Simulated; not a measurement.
# Bi2InLu, a composed functional: a self-consistent calculation at fixed positions

Program: an electronic-structure code (development build), plane waves with its own PAW datasets. The cell is disordered. It was generated, and needn't be a real material.

## Input

Lengths are in Å, energies in eV and positions fractional. Keys for the starting density, mixing and convergence are left out.

```yaml
crystal:
  lattice:
    - [5.785691, 0.337246, 0.095261]
    - [-0.191295, 5.087495, 0.118189]
    - [-0.867022, 0.353799, 3.939792]
  atoms:
    - { symbol: Bi, position: [0.840706, 0.144325, 0.495549] }
    - { symbol: Bi, position: [0.367747, 0.121688, 0.886782] }
    - { symbol: In, position: [0.660192, 0.625693, 0.023524] }
    - { symbol: Lu, position: [0.203069, 0.645396, 0.367797] }
kpoints:
  mp_grid: { grid: [3, 4, 5], shift: [0.0, 0.5, 0.0] }
magnetization:
  spin_polarized: false
scf:
  occupations: { method: cold, width: 0.161 }
hamiltonian:
  pseudopotentials: { kind: paw }
  xc:
    exchange: { pbe: { weight: 1.0, kappa: 0.601, mu: 0.2246 } }
    correlation: { lyp: 1.0 }
basis:
  ecutwfc: 420
```

## Result

- Free energy: -45070.9644 eV per cell, -11267.7411 eV per atom (its zero depends on the PAW datasets)
- Energy extrapolated to zero smearing: -45070.9618 eV per cell
- Valence electrons: 68
- k-points at the start of the run: 30
- Spin: not polarised

Electrons near each atom are the smooth valence density's integral over a sphere (radii in Å: Bi 1.40, In 1.40, Lu 1.40). The spheres may overlap, only waves up to 11 Å⁻¹ are summed, and the values aren't ionic charges.

| Atom | Electrons |
|---|---|
| Bi 1 | 12.87 |
| Bi 2 | 12.97 |
| In 3 | 11.55 |
| Lu 4 | 22.79 |

Long-wave Fourier components of the smooth valence density, as its integral over the cell times exp(-iG·r), in electrons:

| h k l | d, Å | Re | Im |
|---|---|---|---|
| 1 0 0 | 5.682 | -1.09 | -10.5 |
| 0 1 0 | 5.052 | -4.73 | 7.00 |
| 0 0 1 | 3.943 | -6.50 | -9.48 |
| 1 1 0 | 3.862 | 9.14 | 7.14 |
| 1 -1 0 | 3.694 | -12.0 | 4.26 |
| 1 0 -1 | 3.586 | -10.7 | 13.9 |
| 0 1 1 | 3.314 | 16.4 | 11.4 |
| 1 -1 -1 | 3.049 | 11.4 | -30.5 |
| 1 0 1 | 2.977 | -22.7 | -0.40 |
| 0 1 -1 | 2.936 | -12.7 | -13.6 |
| 2 0 0 | 2.841 | -20.6 | -1.42 |
| 1 1 -1 | 2.814 | -30.0 | -5.25 |
| 1 1 1 | 2.708 | -11.1 | -27.9 |
| 2 0 -1 | 2.555 | 19.5 | -10.5 |

This state isn't known to be the ground state.
